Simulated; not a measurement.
# AuTa4Se8, a composed functional: a self-consistent calculation at fixed positions

Program: an electronic-structure code (development build), plane waves with its own PAW datasets. The cell is a known structure type with other elements put in, then strained and with its atoms displaced. It was generated, and needn't be a real material.

## Input

Lengths are in Å, energies in eV and positions fractional. Keys for the starting density, mixing and convergence are left out.

```yaml
crystal:
  lattice:
    - [-0.013583, 5.111472, 5.124952]
    - [5.133317, 0.000758, 5.110612]
    - [5.143057, 5.106871, -0.008982]
  atoms:
    - { symbol: Au, position: [0.001317, 0.007746, 0.006866] }
    - { symbol: Ta, position: [0.602306, 0.606287, 0.601636] }
    - { symbol: Ta, position: [0.180434, 0.601563, 0.600576] }
    - { symbol: Ta, position: [0.598486, 0.609259, 0.183963] }
    - { symbol: Ta, position: [0.604088, 0.181048, 0.611077] }
    - { symbol: Se, position: [0.35866, 0.387392, 0.336118] }
    - { symbol: Se, position: [0.923736, 0.368696, 0.36468] }
    - { symbol: Se, position: [0.359985, 0.371892, 0.901461] }
    - { symbol: Se, position: [0.369945, 0.926775, 0.339078] }
    - { symbol: Se, position: [0.860299, 0.866423, 0.874631] }
    - { symbol: Se, position: [0.412779, 0.865566, 0.865378] }
    - { symbol: Se, position: [0.869997, 0.858231, 0.410543] }
    - { symbol: Se, position: [0.865963, 0.396068, 0.865326] }
kpoints:
  mp_grid: { grid: [3, 3, 3], shift: [0.0, 0.0, 0.5] }
magnetization:
  spin_polarized: false
scf:
  occupations: { method: fermi_dirac }
  lower_state_search: "off"
hamiltonian:
  pseudopotentials: { kind: paw }
  xc: { exchange: r2scan, correlation: pbe }
basis:
  ecutwfc: 500
```

## Result

- Free energy: -96760.7703 eV per cell, -7443.1362 eV per atom (its zero depends on the PAW datasets)
- Energy extrapolated to zero smearing: -96760.6569 eV per cell
- Valence electrons: 199
- k-points at the start of the run: 14
- Spin: not polarised

Electrons near each atom are the smooth valence density's integral over a sphere (radii in Å: Au 1.40, Ta 1.40, Se 1.40). The spheres may overlap, only waves up to 11 Å⁻¹ are summed, and the values aren't ionic charges.

| Atom | Electrons |
|---|---|
| Au 1 | 18.21 |
| Ta 2 | 11.25 |
| Ta 3 | 11.23 |
| Ta 4 | 11.29 |
| Ta 5 | 11.18 |
| Se 6 | 15.31 |
| Se 7 | 15.21 |
| Se 8 | 15.36 |
| Se 9 | 15.22 |
| Se 10 | 15.27 |
| Se 11 | 15.33 |
| Se 12 | 15.35 |
| Se 13 | 15.38 |

Long-wave Fourier components of the smooth valence density, as its integral over the cell times exp(-iG·r), in electrons:

| h k l | d, Å | Re | Im |
|---|---|---|---|
| 1 0 0 | 5.931 | -3.45 | 7.93 |
| 0 0 1 | 5.923 | -0.17 | 6.10 |
| 1 1 1 | 5.910 | -2.02 | -9.69 |
| 0 1 0 | 5.909 | -5.00 | 9.17 |
| 0 1 1 | 5.145 | 14.7 | -1.42 |
| 1 1 0 | 5.122 | 8.41 | 0.29 |
| 1 0 1 | 5.109 | 4.44 | -1.07 |
| 1 0 -1 | 3.638 | 17.3 | -0.69 |
| 1 -1 0 | 3.627 | 17.3 | 5.17 |
| 1 1 2 | 3.624 | 17.6 | -3.35 |
| 1 2 1 | 3.622 | 16.6 | -2.68 |
| 2 1 1 | 3.619 | 18.6 | 0.67 |
| 0 1 -1 | 3.615 | 17.3 | -1.57 |
| 1 -1 -1 | 3.104 | 18.9 | 11.8 |

This state isn't known to be the ground state.
